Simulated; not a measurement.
# Cu3NbS4, r2SCAN: a self-consistent calculation at fixed positions

Program: an electronic-structure code (development build), plane waves with its own PAW datasets. The cell matches entry 2206580 of the Crystallography Open Database, at 1.007 times its volume per atom.

## Input

Lengths are in Å, energies in eV and positions fractional. Keys for the starting density, mixing and convergence are left out.

```yaml
crystal:
  lattice:
    - [5.51276668, 0.0, 0.0]
    - [0.0, 5.51276668, 0.0]
    - [0.0, 0.0, 5.51276668]
  atoms:
    - { symbol: Cu, position: [0.5, 0.0, 0.0] }
    - { symbol: Cu, position: [0.0, 0.5, 0.0] }
    - { symbol: Cu, position: [0.0, 0.0, 0.5] }
    - { symbol: Nb, position: [0.0, 0.0, 0.0] }
    - { symbol: S, position: [0.2426, 0.2426, 0.2426] }
    - { symbol: S, position: [0.2426, 0.7574, 0.7574] }
    - { symbol: S, position: [0.7574, 0.7574, 0.2426] }
    - { symbol: S, position: [0.7574, 0.2426, 0.7574] }
kpoints:
  mp_grid: { grid: [3, 3, 3], shift: [0.0, 0.0, 0.0] }
magnetization:
  spin_polarized: true
scf:
  occupations: { method: fermi_dirac, width: 0.042 }
hamiltonian:
  pseudopotentials: { kind: paw }
  xc: r2scan
basis:
  ecutwfc: 500
```

## Result

- Free energy: -28086.3217 eV per cell, -3510.7902 eV per atom (its zero depends on the PAW datasets)
- Energy extrapolated to zero smearing: -28086.3217 eV per cell
- Valence electrons: 94
- k-points at the start of the run: 4
- Spin: collinear, with every site's spin moment under 0.01 μB

Electrons near each atom are the smooth valence density's integral over a sphere (radii in Å: Cu 1.40, Nb 1.40, S 1.32). The spheres may overlap, only waves up to 11 Å⁻¹ are summed, and the values aren't ionic charges.

| Atom | Electrons |
|---|---|
| Cu 1 | 18.72 |
| Cu 2 | 18.72 |
| Cu 3 | 18.72 |
| Nb 4 | 11.76 |
| S 5 | 5.46 |
| S 6 | 5.46 |
| S 7 | 5.46 |
| S 8 | 5.46 |

Long-wave Fourier components of the smooth valence density, as its integral over the cell times exp(-iG·r), in electrons:

| h k l | d, Å | Re | Im |
|---|---|---|---|
| 0 0 1 | 5.513 | 28.6 | 0.00 |
| 0 1 0 | 5.513 | 28.6 | 0.00 |
| 1 0 0 | 5.513 | 28.6 | 0.00 |
| 0 1 1 | 3.898 | -7.44 | 0.00 |
| 0 1 -1 | 3.898 | -7.44 | 0.00 |
| 1 0 1 | 3.898 | -7.44 | 0.00 |
| 1 0 -1 | 3.898 | -7.44 | 0.00 |
| 1 1 0 | 3.898 | -7.44 | 0.00 |
| 1 -1 0 | 3.898 | -7.44 | 0.00 |
| 1 1 1 | 3.183 | -37.6 | 11.5 |
| 1 1 -1 | 3.183 | -37.6 | -11.5 |
| 1 -1 1 | 3.183 | -37.6 | -11.5 |
| 1 -1 -1 | 3.183 | -37.6 | 11.5 |
| 0 0 2 | 2.756 | 39.3 | 0.00 |

This state isn't known to be the ground state.
